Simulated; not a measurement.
# Np2Cl8, PBE: a self-consistent calculation at fixed positions

Program: an electronic-structure code (development build), plane waves with its own PAW datasets. The cell matches entry 4031207 of the Crystallography Open Database, at 1.031 times its volume per atom.

## Input

Lengths are in Å, energies in eV and positions fractional. Keys for the starting density, mixing and convergence are left out.

```yaml
crystal:
  lattice:
    - [-4.167281, 4.167281, 3.766716]
    - [4.167281, -4.167281, 3.766716]
    - [4.167281, 4.167281, -3.766716]
  atoms:
    - { symbol: Np, position: [0.125, 0.875, 0.25] }
    - { symbol: Np, position: [0.875, 0.125, 0.75] }
    - { symbol: Cl, position: [0.354, 0.796, 0.558] }
    - { symbol: Cl, position: [0.796, 0.738, 0.442] }
    - { symbol: Cl, position: [0.738, 0.796, 0.942] }
    - { symbol: Cl, position: [0.796, 0.354, 0.058] }
    - { symbol: Cl, position: [0.646, 0.204, 0.442] }
    - { symbol: Cl, position: [0.204, 0.646, 0.942] }
    - { symbol: Cl, position: [0.262, 0.204, 0.058] }
    - { symbol: Cl, position: [0.204, 0.262, 0.558] }
kpoints:
  mp_grid: { grid: [3, 3, 3], shift: [0.0, 0.0, 0.0] }
magnetization:
  spin_polarized: false
scf:
  occupations: { method: fermi_dirac }
  lower_state_search: "off"
hamiltonian:
  pseudopotentials: { kind: paw }
  xc: pbe
basis:
  ecutwfc: 420
```

## Result

- Free energy: -37779.4205 eV per cell, -3777.9421 eV per atom (its zero depends on the PAW datasets)
- Energy extrapolated to zero smearing: -37778.8619 eV per cell
- Valence electrons: 86
- k-points at the start of the run: 6
- Spin: not polarised

Electrons near each atom are the smooth valence density's integral over a sphere (radii in Å: Np 1.40, Cl 1.28). The spheres may overlap, only waves up to 11 Å⁻¹ are summed, and the values aren't ionic charges.

| Atom | Electrons |
|---|---|
| Np 1 | 11.93 |
| Np 2 | 11.93 |
| Cl 3 | 6.22 |
| Cl 4 | 6.22 |
| Cl 5 | 6.22 |
| Cl 6 | 6.22 |
| Cl 7 | 6.22 |
| Cl 8 | 6.22 |
| Cl 9 | 6.22 |
| Cl 10 | 6.22 |

Long-wave Fourier components of the smooth valence density, as the integral over the cell of the density times exp(-iG·r), in electrons:

| h k l | d, Å | Re | Im |
|---|---|---|---|
| 0 1 0 | 5.589 | 14.5 | 0.00 |
| 0 1 -1 | 5.589 | -14.5 | 0.00 |
| 1 0 0 | 5.589 | 14.5 | 0.00 |
| 1 0 -1 | 5.589 | 14.5 | 0.00 |
| 1 -1 -1 | 4.167 | 23.1 | 0.00 |
| 1 -1 1 | 4.167 | -23.1 | 0.00 |
| 0 1 1 | 3.341 | 1.58 | 0.00 |
| 1 -2 0 | 3.341 | -1.58 | 0.00 |
| 1 -2 1 | 3.341 | -1.58 | 0.00 |
| 2 -1 -1 | 3.341 | 1.58 | 0.00 |
| 0 1 -2 | 3.341 | -1.58 | 0.00 |
| 1 0 1 | 3.341 | -1.58 | 0.00 |
| 1 0 -2 | 3.341 | -1.58 | 0.00 |
| 2 -1 0 | 3.341 | -1.58 | 0.00 |

This state isn't known to be the ground state.
